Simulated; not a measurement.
# HfAs, PBE: a self-consistent calculation at fixed positions

Program: an electronic-structure code (development build), plane waves with its own PAW datasets. The cell is a known structure type with other elements put in, at an estimated volume. It was generated, and needn't be a real material.

## Input

Lengths are in Å, energies in eV and positions fractional. Keys for the starting density, mixing and convergence are left out.

```yaml
crystal:
  lattice:
    - [0.0, 2.803057, 2.803057]
    - [2.803057, 0.0, 2.803057]
    - [2.803057, 2.803057, 0.0]
  atoms:
    - { symbol: Hf, position: [0.0, 0.0, 0.0] }
    - { symbol: As, position: [0.5, 0.5, 0.5] }
kpoints:
  mp_grid: { grid: [6, 6, 6], shift: [0.0, 0.0, 0.0] }
magnetization:
  spin_polarized: false
scf:
  occupations: { method: gaussian, width: 0.0328 }
  lower_state_search: "off"
hamiltonian:
  pseudopotentials: { kind: paw }
  xc: pbe
basis:
  ecutwfc: 420
```

## Result

- Free energy: -20579.1284 eV per cell, -10289.5642 eV per atom (its zero depends on the PAW datasets)
- Energy extrapolated to zero smearing: -20579.1274 eV per cell
- Valence electrons: 41
- k-points at the start of the run: 16
- Spin: not polarised

Electrons near each atom are the smooth valence density's integral over a sphere (radii in Å: Hf 1.40, As 1.40). The spheres may overlap, only waves up to 11 Å⁻¹ are summed, and the values aren't ionic charges.

| Atom | Electrons |
|---|---|
| Hf 1 | 23.80 |
| As 2 | 14.29 |

Long-wave Fourier components of the smooth valence density, as the integral over the cell of the density times exp(-iG·r), in electrons:

| h k l | d, Å | Re | Im |
|---|---|---|---|
| 0 0 1 | 3.237 | 7.55 | 0.00 |
| 0 1 0 | 3.237 | 7.55 | 0.00 |
| 1 0 0 | 3.237 | 7.55 | 0.00 |
| 1 1 1 | 3.237 | 7.55 | 0.00 |
| 0 1 1 | 2.803 | 26.1 | 0.00 |
| 1 0 1 | 2.803 | 26.1 | 0.00 |
| 1 1 0 | 2.803 | 26.1 | 0.00 |
| 1 2 1 | 1.982 | 19.1 | 0.00 |
| 2 1 1 | 1.982 | 19.1 | 0.00 |
| 0 1 -1 | 1.982 | 19.1 | 0.00 |
| 1 0 -1 | 1.982 | 19.1 | 0.00 |
| 1 1 2 | 1.982 | 19.1 | 0.00 |
| 1 -1 0 | 1.982 | 19.1 | 0.00 |
| 0 1 2 | 1.690 | 3.82 | 0.00 |

This state isn't known to be the ground state.
